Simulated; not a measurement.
# Ge2Mn6, PBE: a self-consistent calculation at fixed positions

Program: an electronic-structure code (development build), plane waves with its own PAW datasets. The cell is strained, with displaced atoms. It was generated, and needn't be a real material.

## Input

Lengths are in Å, energies in eV and positions fractional. Keys for the starting density, mixing and convergence are left out.

```yaml
crystal:
  lattice:
    - [7.822238, -0.034271, 0.022391]
    - [-0.017136, 3.848152, -0.032878]
    - [0.011196, -0.032878, 3.858718]
  atoms:
    - { symbol: Ge, position: [0.006038, 0.983981, 0.001741] }
    - { symbol: Ge, position: [0.501834, 0.997903, 0.99604] }
    - { symbol: Mn, position: [0.99985, 0.501212, 0.511105] }
    - { symbol: Mn, position: [0.489174, 0.501841, 0.491071] }
    - { symbol: Mn, position: [0.247849, 0.982571, 0.512873] }
    - { symbol: Mn, position: [0.744037, 0.017604, 0.486093] }
    - { symbol: Mn, position: [0.241501, 0.487879, 0.010373] }
    - { symbol: Mn, position: [0.744023, 0.524963, 0.986869] }
kpoints:
  mp_grid: { grid: [3, 5, 5], shift: [0.5, 0.0, 0.0] }
magnetization:
  spin_polarized: false
scf:
  occupations: { method: fermi_dirac }
  lower_state_search: "off"
hamiltonian:
  pseudopotentials: { kind: paw }
  xc: pbe
basis:
  ecutwfc: 420
```

## Result

- Free energy: -31979.0765 eV per cell, -3997.3846 eV per atom (its zero depends on the PAW datasets)
- Energy extrapolated to zero smearing: -31978.6695 eV per cell
- Valence electrons: 118
- k-points at the start of the run: 38
- Spin: not polarised

Electrons near each atom are the smooth valence density's integral over a sphere (radii in Å: Ge 1.40, Mn 1.40). The spheres may overlap, only waves up to 11 Å⁻¹ are summed, and the values aren't ionic charges.

| Atom | Electrons |
|---|---|
| Ge 1 | 13.07 |
| Ge 2 | 13.07 |
| Mn 3 | 14.47 |
| Mn 4 | 14.47 |
| Mn 5 | 14.46 |
| Mn 6 | 14.39 |
| Mn 7 | 14.47 |
| Mn 8 | 14.41 |

Long-wave Fourier components of the smooth valence density, as the integral over the cell of the density times exp(-iG·r), in electrons:

| h k l | d, Å | Re | Im |
|---|---|---|---|
| 1 0 0 | 7.822 | -0.09 | -1.29 |
| 2 0 0 | 3.911 | -1.93 | -2.85 |
| 0 0 1 | 3.858 | -1.86 | 0.45 |
| 0 1 0 | 3.848 | -1.95 | 2.42 |
| 1 0 1 | 3.468 | 0.62 | 1.52 |
| 1 -1 0 | 3.465 | -0.44 | -0.24 |
| 1 0 -1 | 3.453 | 0.24 | -0.54 |
| 1 1 0 | 3.441 | -0.64 | 1.39 |
| 2 -1 0 | 2.755 | -1.36 | -1.92 |
| 2 0 1 | 2.754 | -1.09 | -2.89 |
| 0 1 -1 | 2.748 | -0.58 | 1.88 |
| 2 0 -1 | 2.739 | -1.12 | -3.20 |
| 2 1 0 | 2.731 | -1.25 | -1.02 |
| 0 1 1 | 2.701 | -1.24 | 1.40 |

This state isn't known to be the ground state. Spin polarisation was switched off, and a magnetic state may lie much lower.
